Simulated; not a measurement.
# In4Pt6, r2SCAN: a self-consistent calculation at fixed positions

Program: an electronic-structure code (development build), plane waves with its own PAW datasets. The cell is a known structure type with other elements put in, then strained and with its atoms displaced. It was generated, and needn't be a real material.

## Input

Lengths are in Å, energies in eV and positions fractional. Keys for the starting density, mixing and convergence are left out.

```yaml
crystal:
  lattice:
    - [3.088111, 5.219522, 0.012611]
    - [-3.049522, 5.197243, -0.012818]
    - [0.009553, -3.47236, 5.534485]
  atoms:
    - { symbol: In, position: [0.335685, 0.36598, 0.070315] }
    - { symbol: In, position: [0.139263, 0.139855, 0.40679] }
    - { symbol: In, position: [0.63971, 0.643919, 0.924105] }
    - { symbol: In, position: [0.868296, 0.858342, 0.567589] }
    - { symbol: Pt, position: [0.517392, 0.995322, 0.74677] }
    - { symbol: Pt, position: [0.251446, 0.556163, 0.743801] }
    - { symbol: Pt, position: [0.967233, 0.239363, 0.757319] }
    - { symbol: Pt, position: [0.437474, 0.07956, 0.263637] }
    - { symbol: Pt, position: [0.763783, 0.474014, 0.266286] }
    - { symbol: Pt, position: [0.057101, 0.759746, 0.245938] }
kpoints:
  mp_grid: { grid: [4, 4, 3], shift: [0.0, 0.5, 0.0] }
magnetization:
  spin_polarized: false
scf:
  occupations: { method: fermi_dirac }
  lower_state_search: "off"
hamiltonian:
  pseudopotentials: { kind: paw }
  xc: r2scan
basis:
  ecutwfc: 500
```

## Result

- Free energy: -97658.8961 eV per cell, -9765.8896 eV per atom (its zero depends on the PAW datasets)
- Energy extrapolated to zero smearing: -97658.8449 eV per cell
- Valence electrons: 160
- k-points at the start of the run: 24
- Spin: not polarised

Electrons near each atom are the smooth valence density's integral over a sphere (radii in Å: In 1.40, Pt 1.40). The spheres may overlap, only waves up to 11 Å⁻¹ are summed, and the values aren't ionic charges.

| Atom | Electrons |
|---|---|
| In 1 | 12.53 |
| In 2 | 12.73 |
| In 3 | 12.19 |
| In 4 | 12.48 |
| Pt 5 | 17.27 |
| Pt 6 | 17.37 |
| Pt 7 | 17.41 |
| Pt 8 | 17.46 |
| Pt 9 | 17.34 |
| Pt 10 | 17.50 |

Long-wave Fourier components of the smooth valence density, as its integral over the cell times exp(-iG·r), in electrons:

| h k l | d, Å | Re | Im |
|---|---|---|---|
| 0 0 1 | 5.534 | -2.19 | -1.07 |
| 1 0 0 | 5.064 | 2.85 | -7.62 |
| 0 1 0 | 5.014 | 1.02 | -3.48 |
| 1 1 -1 | 4.970 | 1.15 | -3.14 |
| 0 1 -1 | 4.464 | -21.4 | -1.66 |
| 1 0 -1 | 4.456 | -18.3 | 1.60 |
| 1 1 0 | 4.412 | -20.6 | 0.87 |
| 1 0 1 | 3.280 | -16.4 | -4.13 |
| 0 1 1 | 3.250 | -17.6 | 1.23 |
| 1 1 -2 | 3.246 | -23.9 | 3.00 |
| 1 -1 0 | 3.069 | 1.29 | -5.93 |
| 2 1 -1 | 3.032 | 1.30 | 2.56 |
| 1 2 -1 | 3.013 | -2.23 | 4.40 |
| 0 1 -2 | 2.818 | -5.25 | 3.30 |

This state isn't known to be the ground state.
